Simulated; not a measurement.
# LuS2Rh, PBE with spin-orbit coupling: a self-consistent calculation at fixed positions

Program: an electronic-structure code (development build), plane waves with its own PAW datasets. The cell is a known structure type with other elements put in, then strained and with its atoms displaced. It was generated, and needn't be a real material.

## Input

Lengths are in Å, energies in eV and positions fractional. Keys for the starting density, mixing and convergence are left out.

```yaml
crystal:
  lattice:
    - [1.682801, 3.047598, 0.004059]
    - [-1.743606, 3.082704, -0.01364]
    - [0.054028, -2.053986, 6.658086]
  atoms:
    - { symbol: Lu, position: [0.5331, 0.489459, 0.50167] }
    - { symbol: S, position: [0.223404, 0.2221, 0.690898] }
    - { symbol: S, position: [0.771783, 0.773666, 0.311052] }
    - { symbol: Rh, position: [0.012159, 0.000418, 0.007211], spin: 1, spin_axis: [0.00775, -0.29478, 0.95553] }
kpoints:
  mp_grid: { grid: [6, 6, 3], shift: [0.0, 0.0, 0.5] }
magnetization:
  noncollinear: true
  spin_orbit: true
scf:
  occupations: { method: fermi_dirac }
hamiltonian:
  pseudopotentials: { kind: paw_fr }
  xc: pbe
basis:
  ecutwfc: 420
```

## Result

- Free energy: -22958.8457 eV per cell, -5739.7114 eV per atom (its zero depends on the PAW datasets)
- Energy extrapolated to zero smearing: -22958.8033 eV per cell
- Valence electrons: 54
- k-points at the start of the run: 108
- Spin: spinor wavefunctions
- Total spin moment of the cell: about (1.7, 0.5, 0.6) μB

Electrons near each atom are the smooth valence density's integral over a sphere (radii in Å: Lu 1.40, S 1.32, Rh 1.40). The spheres may overlap, only waves up to 11 Å⁻¹ are summed, and the values aren't ionic charges. The spin moments are the program's own, under a smooth weight round each atom that overlaps its neighbours', so an atom can show some of a neighbour's spin and they needn't add up to the total.

| Atom | Electrons | Spin moment (x, y, z), μB |
|---|---|---|
| Lu 1 | 23.77 | 0.06, 0.02, 0.02 |
| S 2 | 5.74 | 0.11, 0.03, 0.04 |
| S 3 | 5.72 | 0.12, 0.04, 0.04 |
| Rh 4 | 15.69 | 1.16, 0.34, 0.41 |

Long-wave Fourier components of the smooth valence density, as its integral over the cell times exp(-iG·r), in electrons:

| h k l | d, Å | Re | Im |
|---|---|---|---|
| 0 0 1 | 6.655 | -11.2 | -0.43 |
| 0 0 2 | 3.327 | 25.3 | -1.39 |
| 1 1 -1 | 3.030 | -6.09 | 1.94 |
| 0 1 0 | 2.978 | -5.64 | -1.16 |
| 1 0 0 | 2.936 | -5.39 | 2.74 |
| 1 1 0 | 2.927 | 22.4 | -3.39 |
| 0 1 -1 | 2.896 | 22.3 | 1.65 |
| 1 0 -1 | 2.837 | 21.8 | -3.71 |
| 1 1 -2 | 2.615 | 28.8 | -1.64 |
| 0 1 1 | 2.570 | 28.1 | 0.45 |
| 1 0 1 | 2.557 | 27.5 | -4.44 |
| 1 1 1 | 2.428 | -3.83 | 1.24 |
| 0 1 -2 | 2.419 | -4.20 | -0.48 |
| 1 0 -2 | 2.372 | -4.03 | 2.92 |

This state isn't known to be the ground state.
